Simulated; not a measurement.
# Zn3Sc, r2SCAN: a self-consistent calculation at fixed positions

Program: an electronic-structure code (development build), plane waves with its own PAW datasets. The cell is a known structure type with other elements put in, then strained and with its atoms displaced. It was generated, and needn't be a real material.

## Input

Lengths are in Å, energies in eV and positions fractional. Keys for the starting density, mixing and convergence are left out.

```yaml
crystal:
  lattice:
    - [3.86661, -0.000366, 0.035186]
    - [-0.000366, 3.82757, 0.008064]
    - [0.034324, 0.007867, 3.74391]
  atoms:
    - { symbol: Zn, position: [0.975823, 0.462775, 0.503625] }
    - { symbol: Zn, position: [0.547982, 0.964191, 0.48941] }
    - { symbol: Zn, position: [0.54114, 0.487413, 0.967579] }
    - { symbol: Sc, position: [0.027738, 0.062313, 0.992896] }
kpoints:
  mp_grid: { grid: [5, 5, 5], shift: [0.0, 0.0, 0.0] }
magnetization:
  spin_polarized: false
scf:
  occupations: { method: gaussian, width: 0.2276 }
  lower_state_search: "off"
hamiltonian:
  pseudopotentials: { kind: paw }
  xc: r2scan
basis:
  ecutwfc: 500
```

## Result

- Free energy: -12117.1868 eV per cell, -3029.2967 eV per atom (its zero depends on the PAW datasets)
- Energy extrapolated to zero smearing: -12117.1626 eV per cell
- Valence electrons: 47
- k-points at the start of the run: 63
- Spin: not polarised

Electrons near each atom are the smooth valence density's integral over a sphere (radii in Å: Zn 1.40, Sc 1.40). The spheres may overlap, only waves up to 11 Å⁻¹ are summed, and the values aren't ionic charges.

| Atom | Electrons |
|---|---|
| Zn 1 | 11.75 |
| Zn 2 | 11.64 |
| Zn 3 | 11.71 |
| Sc 4 | 9.96 |

Long-wave Fourier components of the smooth valence density, as its integral over the cell times exp(-iG·r), in electrons:

| h k l | d, Å | Re | Im |
|---|---|---|---|
| 1 0 0 | 3.866 | -1.32 | 5.40 |
| 0 1 0 | 3.828 | -2.40 | -3.80 |
| 0 0 1 | 3.743 | -2.07 | 1.84 |
| 1 -1 0 | 2.720 | -1.69 | 3.29 |
| 1 1 0 | 2.720 | -2.61 | -6.91 |
| 1 0 1 | 2.714 | -2.41 | -3.18 |
| 0 1 1 | 2.682 | -2.10 | -4.76 |
| 0 1 -1 | 2.671 | -2.87 | -0.64 |
| 1 0 -1 | 2.665 | -1.93 | -1.92 |
| 1 1 1 | 2.217 | 24.2 | 0.26 |
| 1 -1 1 | 2.211 | 24.2 | -3.55 |
| 1 -1 -1 | 2.190 | 22.8 | -6.99 |
| 1 1 -1 | 2.184 | 23.0 | -3.39 |
| 2 0 0 | 1.933 | 20.0 | -6.03 |

This state isn't known to be the ground state.
